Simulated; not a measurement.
# Yb4Ge4Ir2, r2SCAN: a self-consistent calculation at fixed positions

Program: an electronic-structure code (development build), plane waves with its own PAW datasets. The cell is strained, with displaced atoms. It was generated, and needn't be a real material.

## Input

Lengths are in Å, energies in eV and positions fractional. Keys for the starting density, mixing and convergence are left out.

```yaml
crystal:
  lattice:
    - [-0.02124, 4.25011, -0.008863]
    - [5.100434, -2.150854, -0.022268]
    - [-0.563765, 2.147027, -8.99181]
  atoms:
    - { symbol: Yb, position: [0.176748, 0.291038, 0.906613] }
    - { symbol: Yb, position: [0.78276, 0.741388, 0.133469] }
    - { symbol: Ge, position: [0.384292, 0.280273, 0.550583] }
    - { symbol: Ge, position: [0.702776, 0.811211, 0.439232] }
    - { symbol: Ge, position: [0.434968, 0.803877, 0.897565] }
    - { symbol: Ge, position: [0.506085, 0.144657, 0.125035] }
    - { symbol: Ir, position: [0.321159, 0.883169, 0.324972] }
    - { symbol: Ir, position: [0.704553, 0.096094, 0.656238] }
    - { symbol: Yb, position: [0.951159, 0.644028, 0.677791] }
    - { symbol: Yb, position: [0.920696, 0.3012, 0.321084] }
kpoints:
  mp_grid: { grid: [5, 4, 2], shift: [0.5, 0.5, 0.0] }
magnetization:
  spin_polarized: false
scf:
  occupations: { method: fermi_dirac }
  lower_state_search: standard
hamiltonian:
  pseudopotentials: { kind: paw }
  xc: r2scan
basis:
  ecutwfc: 500
```

## Result

- Free energy: -96338.6259 eV per cell, -9633.8626 eV per atom (its zero depends on the PAW datasets)
- Energy extrapolated to zero smearing: -96338.3798 eV per cell
- Valence electrons: 186
- k-points at the start of the run: 20
- Spin: not polarised

Electrons near each atom are the smooth valence density's integral over a sphere (radii in Å: Yb 1.40, Ge 1.40, Ir 1.40). The spheres may overlap, only waves up to 11 Å⁻¹ are summed, and the values aren't ionic charges.

| Atom | Electrons |
|---|---|
| Yb 1 | 22.09 |
| Yb 2 | 22.26 |
| Ge 3 | 13.18 |
| Ge 4 | 13.58 |
| Ge 5 | 13.19 |
| Ge 6 | 13.47 |
| Ir 7 | 16.45 |
| Ir 8 | 16.20 |
| Yb 9 | 22.11 |
| Yb 10 | 22.31 |

Long-wave Fourier components of the smooth valence density, as its integral over the cell times exp(-iG·r), in electrons:

| h k l | d, Å | Re | Im |
|---|---|---|---|
| 0 0 1 | 8.990 | -6.67 | -7.59 |
| 0 1 0 | 5.082 | 10.2 | -0.01 |
| 0 1 -1 | 4.534 | -4.35 | 14.1 |
| 0 0 2 | 4.495 | -11.0 | -2.48 |
| 0 1 1 | 4.321 | 1.84 | -10.1 |
| 1 -1 1 | 3.865 | 15.9 | 10.5 |
| 1 0 0 | 3.832 | 4.97 | 16.1 |
| 1 -1 0 | 3.823 | -6.33 | 5.75 |
| 1 0 1 | 3.804 | 9.12 | -10.4 |
| 0 1 -2 | 3.465 | -12.6 | -7.09 |
| 1 -1 2 | 3.329 | -16.0 | -0.49 |
| 1 0 -1 | 3.300 | -20.9 | -19.2 |
| 0 1 2 | 3.277 | 16.8 | -6.86 |
| 1 -1 -1 | 3.251 | 13.5 | 4.16 |

This state isn't known to be the ground state.
